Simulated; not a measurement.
# C3O2PH9, r2SCAN: a self-consistent calculation at fixed positions

Program: an electronic-structure code (development build), plane waves with its own PAW datasets. The system is an isolated atom, molecule or cluster in a periodic box.

## Input

Lengths are in Å, energies in eV and positions fractional. Keys for the starting density, mixing and convergence are left out.

```yaml
crystal:
  lattice:
    - [16.380384, 0.0, 0.0]
    - [0.0, 14.847353, 0.0]
    - [0.0, 0.0, 14.329609]
  atoms:
    - { symbol: C, position: [0.411094776, 0.56075455, 0.464564314] }
    - { symbol: C, position: [0.462731932, 0.549828985, 0.552866124] }
    - { symbol: O, position: [0.442307496, 0.468827402, 0.596526837] }
    - { symbol: P, position: [0.572289244, 0.553135618, 0.523423764] }
    - { symbol: C, position: [0.583553033, 0.437494027, 0.483854893] }
    - { symbol: O, position: [0.538788492, 0.423491382, 0.402077194] }
    - { symbol: H, position: [0.4101594, 0.498691498, 0.426952778] }
    - { symbol: H, position: [0.436403443, 0.611943675, 0.419802939] }
    - { symbol: H, position: [0.351738338, 0.579526922, 0.484669505] }
    - { symbol: H, position: [0.450562367, 0.604879064, 0.597922806] }
    - { symbol: H, position: [0.439980826, 0.422071895, 0.549097397] }
    - { symbol: H, position: [0.563662952, 0.59144533, 0.433925712] }
    - { symbol: H, position: [0.563514548, 0.391866371, 0.536661975] }
    - { symbol: H, position: [0.648261662, 0.423842547, 0.46891458] }
    - { symbol: H, position: [0.491082591, 0.388056325, 0.419060109] }
kpoints:
  mp_grid: { grid: [1, 1, 1], shift: [0.0, 0.0, 0.0] }
magnetization:
  spin_polarized: false
scf:
  occupations: { method: fixed }
  lower_state_search: "off"
hamiltonian:
  pseudopotentials: { kind: paw }
  xc: r2scan
basis:
  ecutwfc: 500
```

## Result

- Free energy: -2793.5775 eV per cell, -186.2385 eV per atom (its zero depends on the PAW datasets)
- Valence electrons: 38
- k-points at the start of the run: 1
- Spin: not polarised

Electrons near each atom are the smooth valence density's integral over a sphere (radii in Å: C 1.06, O 0.95, P 1.39, H 0.66). The spheres may overlap, only waves up to 11 Å⁻¹ are summed, and the values aren't ionic charges.

| Atom | Electrons |
|---|---|
| C 1 | 4.74 |
| C 2 | 4.81 |
| O 3 | 6.01 |
| P 4 | 5.33 |
| C 5 | 4.80 |
| O 6 | 6.01 |
| H 7 | 0.91 |
| H 8 | 0.90 |
| H 9 | 0.93 |
| H 10 | 0.93 |
| H 11 | 1.05 |
| H 12 | 0.76 |
| H 13 | 0.92 |
| H 14 | 0.88 |
| H 15 | 1.05 |

Long-wave Fourier components of the smooth valence density, as its integral over the cell times exp(-iG·r), in electrons:

| h k l | d, Å | Re | Im |
|---|---|---|---|
| 1 0 0 | 16.380 | -33.7 | -0.33 |
| 0 1 0 | 14.847 | -34.1 | -1.00 |
| 0 0 1 | 14.330 | -33.8 | -0.23 |
| 1 1 0 | 11.001 | 32.5 | 1.70 |
| 1 -1 0 | 11.001 | 27.9 | -0.61 |
| 1 0 1 | 10.785 | 31.6 | 0.23 |
| 1 0 -1 | 10.785 | 28.1 | -0.04 |
| 0 1 1 | 10.311 | 29.0 | 0.34 |
| 0 1 -1 | 10.311 | 31.5 | 0.70 |
| 1 1 1 | 8.726 | -29.3 | -1.67 |
| 1 1 -1 | 8.726 | -28.5 | -0.28 |
| 1 -1 1 | 8.726 | -27.5 | 1.57 |
| 1 -1 -1 | 8.726 | -21.7 | -0.79 |
| 2 0 0 | 8.190 | 23.0 | 0.76 |

This state isn't known to be the ground state.
